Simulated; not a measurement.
# PtMn3NSb2Na2Ti2O, a composed functional: a self-consistent calculation at fixed positions

Program: an electronic-structure code (development build), plane waves with its own PAW datasets. The cell is a stack of two films. It was generated, and needn't be a real material.

## Input

Lengths are in Å, energies in eV and positions fractional. Keys for the starting density, mixing and convergence are left out.

```yaml
crystal:
  lattice:
    - [4.088867, -0.028215, -0.071131]
    - [-0.028215, 4.008995, -0.030203]
    - [-0.226896, -0.096343, 13.1078]
  atoms:
    - { symbol: Pt, position: [0.625119, 0.456008, 0.220026] }
    - { symbol: Mn, position: [0.089142, 0.929237, 0.220863] }
    - { symbol: Mn, position: [0.607588, 0.975906, 0.075391] }
    - { symbol: Mn, position: [0.073967, 0.469607, 0.071853] }
    - { symbol: "N", position: [0.109328, 0.975725, 0.072527] }
    - { symbol: Sb, position: [0.377451, 0.194401, 0.467094] }
    - { symbol: Sb, position: [0.369035, 0.179489, 0.792908] }
    - { symbol: Na, position: [0.857352, 0.669789, 0.871986] }
    - { symbol: Na, position: [0.843733, 0.648557, 0.389403] }
    - { symbol: Ti, position: [0.868064, 0.185052, 0.637065] }
    - { symbol: Ti, position: [0.349393, 0.668395, 0.632998] }
    - { symbol: O, position: [0.847264, 0.662273, 0.632307] }
kpoints:
  mp_grid: { grid: [5, 5, 2], shift: [0.5, 0.5, 0.0] }
magnetization:
  spin_polarized: false
scf:
  occupations: { method: fermi_dirac }
  lower_state_search: "off"
hamiltonian:
  pseudopotentials: { kind: paw }
  xc: { exchange: { rpw86: 0.22, slater: 0.78 }, correlation: pbe }
basis:
  ecutwfc: 420
```

## Result

- Free energy: -45184.7924 eV per cell, -3765.3994 eV per atom (its zero depends on the PAW datasets)
- Energy extrapolated to zero smearing: -45184.5482 eV per cell
- Valence electrons: 146
- k-points at the start of the run: 26
- Spin: not polarised

Electrons near each atom are the smooth valence density's integral over a sphere (radii in Å: Pt 1.40, Mn 1.40, N 1.02, Sb 1.40, Na 1.40, Ti 1.40, O 0.95). The spheres may overlap, only waves up to 11 Å⁻¹ are summed, and the values aren't ionic charges.

| Atom | Electrons |
|---|---|
| Pt 1 | 16.81 |
| Mn 2 | 14.40 |
| Mn 3 | 14.50 |
| Mn 4 | 14.58 |
| N 5 | 4.84 |
| Sb 6 | 13.12 |
| Sb 7 | 13.21 |
| Na 8 | 8.37 |
| Na 9 | 8.59 |
| Ti 10 | 11.24 |
| Ti 11 | 11.14 |
| O 12 | 5.71 |

Long-wave Fourier components of the smooth valence density, as its integral over the cell times exp(-iG·r), in electrons:

| h k l | d, Å | Re | Im |
|---|---|---|---|
| 0 0 1 | 13.101 | 6.26 | -13.4 |
| 0 0 2 | 6.550 | -9.73 | -34.5 |
| 0 0 3 | 4.367 | -8.78 | -8.55 |
| 1 0 0 | 4.087 | 2.12 | 2.54 |
| 0 1 0 | 4.008 | -1.20 | -2.26 |
| 1 0 -1 | 3.941 | 1.11 | 7.02 |
| 1 0 1 | 3.863 | 13.6 | -1.89 |
| 0 1 -1 | 3.849 | -1.47 | 3.32 |
| 0 1 1 | 3.817 | 9.14 | 6.20 |
| 1 0 -2 | 3.523 | 1.74 | 2.01 |
| 0 1 -2 | 3.442 | 1.35 | 1.82 |
| 1 0 2 | 3.414 | 0.52 | -7.38 |
| 0 1 2 | 3.396 | 3.10 | -4.68 |
| 0 0 4 | 3.275 | -12.2 | -3.75 |

This state isn't known to be the ground state.
